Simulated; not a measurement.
# Sr2Ir2Br2, PBE: a self-consistent calculation at fixed positions

Program: an electronic-structure code (development build), plane waves with its own PAW datasets. The cell is disordered. It was generated, and needn't be a real material.

## Input

Lengths are in Å, energies in eV and positions fractional. Keys for the starting density, mixing and convergence are left out.

```yaml
crystal:
  lattice:
    - [4.000937, -0.285584, 0.608728]
    - [0.500805, 5.658488, -0.735473]
    - [-0.381226, -0.381118, 6.869495]
  atoms:
    - { symbol: Sr, position: [0.732673, 0.629331, 0.360953] }
    - { symbol: Sr, position: [0.272276, 0.173117, 0.11082] }
    - { symbol: Ir, position: [0.699696, 0.711497, 0.923244] }
    - { symbol: Ir, position: [0.18004, 0.904246, 0.675998] }
    - { symbol: Br, position: [0.624412, 0.158649, 0.491088] }
    - { symbol: Br, position: [0.084511, 0.374883, 0.679578] }
kpoints:
  mp_grid: { grid: [5, 3, 3], shift: [0.0, 0.0, 0.0] }
magnetization:
  spin_polarized: false
scf:
  occupations: { method: cold, width: 0.03 }
  lower_state_search: "off"
hamiltonian:
  pseudopotentials: { kind: paw }
  xc: pbe
basis:
  ecutwfc: 420
```

## Result

- Free energy: -36522.4882 eV per cell, -6087.0814 eV per atom (its zero depends on the PAW datasets)
- Energy extrapolated to zero smearing: -36522.4883 eV per cell
- Valence electrons: 68
- k-points at the start of the run: 23
- Spin: not polarised

Electrons near each atom are the smooth valence density's integral over a sphere (radii in Å: Sr 1.40, Ir 1.40, Br 1.40). The spheres may overlap, only waves up to 11 Å⁻¹ are summed, and the values aren't ionic charges.

| Atom | Electrons |
|---|---|
| Sr 1 | 8.11 |
| Sr 2 | 8.04 |
| Ir 3 | 15.60 |
| Ir 4 | 15.70 |
| Br 5 | 6.28 |
| Br 6 | 6.19 |

Long-wave Fourier components of the smooth valence density, as its integral over the cell times exp(-iG·r), in electrons:

| h k l | d, Å | Re | Im |
|---|---|---|---|
| 0 0 1 | 6.734 | -0.57 | 14.1 |
| 0 1 0 | 5.626 | 6.01 | 13.0 |
| 0 1 -1 | 4.783 | 6.60 | -0.85 |
| 1 0 0 | 4.037 | 0.46 | 1.57 |
| 0 1 1 | 3.966 | -12.7 | 11.7 |
| 1 0 1 | 3.626 | 2.60 | 11.7 |
| 0 0 2 | 3.367 | 1.13 | -2.04 |
| 1 0 -1 | 3.319 | -10.5 | -1.42 |
| 1 1 0 | 3.305 | -10.5 | -14.4 |
| 1 -1 0 | 3.255 | 13.1 | -13.4 |
| 1 -1 1 | 3.176 | 15.9 | 1.69 |
| 0 1 -2 | 3.163 | 9.96 | 12.2 |
| 1 1 -1 | 3.001 | -16.3 | -10.2 |
| 1 1 1 | 2.934 | -8.01 | 2.61 |

This state isn't known to be the ground state.
